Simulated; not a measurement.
# Cd6Te4Rb2, a composed functional: a self-consistent calculation at fixed positions

Program: an electronic-structure code (development build), plane waves with its own PAW datasets. The cell is a known structure type with other elements put in, at an estimated volume. It was generated, and needn't be a real material.

## Input

Lengths are in Å, energies in eV and positions fractional. Keys for the starting density, mixing and convergence are left out.

```yaml
crystal:
  lattice:
    - [0.0, 4.805127, 0.0]
    - [9.13047, -2.402563, 0.0]
    - [3.733095, 0.0, -8.777573]
  atoms:
    - { symbol: Cd, position: [0.6925, 0.385, 0.542] }
    - { symbol: Cd, position: [0.3075, 0.615, 0.458] }
    - { symbol: Te, position: [0.5204, 0.0408, 0.7735] }
    - { symbol: Te, position: [0.4796, 0.9592, 0.2265] }
    - { symbol: Te, position: [0.2018, 0.4036, 0.2991] }
    - { symbol: Te, position: [0.7982, 0.5964, 0.7009] }
    - { symbol: Cd, position: [0.0622, 0.1244, 0.5922] }
    - { symbol: Cd, position: [0.9378, 0.8756, 0.4078] }
    - { symbol: Rb, position: [0.1347, 0.2694, 0.9535] }
    - { symbol: Rb, position: [0.8653, 0.7306, 0.0465] }
    - { symbol: Cd, position: [0.5878, 0.1756, 0.3745] }
    - { symbol: Cd, position: [0.4122, 0.8244, 0.6255] }
kpoints:
  mp_grid: { grid: [4, 2, 2], shift: [0.5, 0.0, 0.5] }
magnetization:
  spin_polarized: false
scf:
  occupations: { method: fermi_dirac, width: 0.1201 }
  lower_state_search: "off"
hamiltonian:
  pseudopotentials: { kind: paw }
  xc:
    exchange: { pbe: { weight: 1.0, kappa: 0.942, mu: 0.1306 } }
    correlation: pbe
basis:
  ecutwfc: 420
```

## Result

- Free energy: -83120.8336 eV per cell, -6926.7361 eV per atom (its zero depends on the PAW datasets)
- Energy extrapolated to zero smearing: -83120.6486 eV per cell
- Valence electrons: 202
- k-points at the start of the run: 8
- Spin: not polarised

Electrons near each atom are the smooth valence density's integral over a sphere (radii in Å: Cd 1.40, Te 1.40, Rb 1.40). The spheres may overlap, only waves up to 11 Å⁻¹ are summed, and the values aren't ionic charges.

| Atom | Electrons |
|---|---|
| Cd 1 | 18.72 |
| Cd 2 | 18.72 |
| Te 3 | 14.12 |
| Te 4 | 14.12 |
| Te 5 | 14.09 |
| Te 6 | 14.09 |
| Cd 7 | 18.70 |
| Cd 8 | 18.70 |
| Rb 9 | 7.45 |
| Rb 10 | 7.45 |
| Cd 11 | 18.72 |
| Cd 12 | 18.72 |

Long-wave Fourier components of the smooth valence density, as its integral over the cell times exp(-iG·r), in electrons:

| h k l | d, Å | Re | Im |
|---|---|---|---|
| 0 0 1 | 8.778 | -84.4 | 0.00 |
| 0 1 0 | 8.402 | 17.8 | 0.00 |
| 0 1 1 | 7.778 | -4.29 | 0.00 |
| 0 1 -1 | 5.146 | 8.82 | 0.00 |
| 0 1 2 | 4.722 | -5.59 | 0.00 |
| 1 0 0 | 4.620 | -18.5 | 0.00 |
| 1 -1 0 | 4.620 | -18.5 | 0.00 |
| 0 2 1 | 4.545 | 22.7 | 0.00 |
| 0 0 2 | 4.389 | 7.82 | 0.00 |
| 1 0 1 | 4.283 | -4.42 | 0.00 |
| 1 -1 -1 | 4.283 | -4.43 | 0.00 |
| 0 2 0 | 4.201 | 3.28 | 0.00 |
| 1 0 -1 | 3.918 | 17.5 | 0.00 |
| 1 -1 1 | 3.918 | 17.5 | 0.00 |

This state isn't known to be the ground state.
